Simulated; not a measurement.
# H4PtNa2ZnF6Sn, a composed functional: a self-consistent calculation at fixed positions

Program: an electronic-structure code (development build), plane waves with its own PAW datasets. The cell is a stack of two films. It was generated, and needn't be a real material.

## Input

Lengths are in Å, energies in eV and positions fractional. Keys for the starting density, mixing and convergence are left out.

```yaml
crystal:
  lattice:
    - [5.133286, -0.007427, 0.010284]
    - [-2.44452, -4.632633, -0.014794]
    - [0.018597, 0.019646, 9.436915]
  atoms:
    - { symbol: H, position: [0.969442, 0.217183, 0.127176] }
    - { symbol: H, position: [0.511119, 0.790289, 0.140342] }
    - { symbol: H, position: [0.753157, 0.596632, 0.382171] }
    - { symbol: H, position: [0.188545, 0.992718, 0.388208] }
    - { symbol: Pt, position: [0.729124, 0.126361, 0.058672] }
    - { symbol: Na, position: [0.703605, 0.071254, 0.370263] }
    - { symbol: Na, position: [0.017617, 0.755563, 0.142935] }
    - { symbol: Zn, position: [0.792757, 0.622324, 0.564341] }
    - { symbol: F, position: [0.577825, 0.493817, 0.792503] }
    - { symbol: F, position: [0.069682, 0.553858, 0.891472] }
    - { symbol: F, position: [0.037001, 0.37494, 0.598984] }
    - { symbol: F, position: [0.689526, 0.039051, 0.793728] }
    - { symbol: F, position: [0.163906, 0.958147, 0.691582] }
    - { symbol: F, position: [0.505825, 0.844249, 0.516844] }
    - { symbol: Sn, position: [0.11453, 0.268264, 0.816832] }
kpoints:
  mp_grid: { grid: [4, 4, 2], shift: [0.5, 0.0, 0.0] }
magnetization:
  spin_polarized: false
scf:
  occupations: { method: cold, width: 0.1964 }
  lower_state_search: "off"
hamiltonian:
  pseudopotentials: { kind: paw }
  xc: { exchange: { slater: 0.53, rpw86: 0.47 }, correlation: lyp }
basis:
  ecutwfc: 420
```

## Result

- Free energy: -29369.7650 eV per cell, -1957.9843 eV per atom (its zero depends on the PAW datasets)
- Energy extrapolated to zero smearing: -29369.7574 eV per cell
- Valence electrons: 108
- k-points at the start of the run: 16
- Spin: not polarised

Electrons near each atom are the smooth valence density's integral over a sphere (radii in Å: H 0.66, Pt 1.40, Na 1.40, Zn 1.40, F 0.96, Sn 1.40). The spheres may overlap, only waves up to 11 Å⁻¹ are summed, and the values aren't ionic charges.

| Atom | Electrons |
|---|---|
| H 1 | 1.11 |
| H 2 | 0.59 |
| H 3 | 0.58 |
| H 4 | 0.47 |
| Pt 5 | 17.20 |
| Na 6 | 8.85 |
| Na 7 | 8.23 |
| Zn 8 | 10.84 |
| F 9 | 6.61 |
| F 10 | 6.78 |
| F 11 | 6.62 |
| F 12 | 6.67 |
| F 13 | 6.61 |
| F 14 | 6.64 |
| Sn 15 | 12.86 |

Long-wave Fourier components of the smooth valence density, as its integral over the cell times exp(-iG·r), in electrons:

| h k l | d, Å | Re | Im |
|---|---|---|---|
| 0 0 1 | 9.437 | 3.83 | 23.3 |
| 0 0 2 | 4.718 | 2.35 | -7.67 |
| 0 1 0 | 4.636 | 8.58 | -6.08 |
| 1 0 0 | 4.543 | 15.0 | 23.1 |
| 1 -1 0 | 4.438 | -15.2 | 14.0 |
| 0 1 -1 | 4.168 | -3.63 | -0.84 |
| 0 1 1 | 4.154 | 11.4 | -26.9 |
| 1 0 1 | 4.096 | 18.5 | 5.22 |
| 1 0 -1 | 4.091 | -3.56 | -6.54 |
| 1 -1 1 | 4.024 | -11.3 | 17.4 |
| 1 -1 -1 | 4.007 | -5.28 | -5.62 |
| 0 1 -2 | 3.314 | -12.7 | 8.48 |
| 0 1 2 | 3.300 | 9.94 | 4.45 |
| 1 0 2 | 3.275 | 0.87 | 5.01 |

This state isn't known to be the ground state.
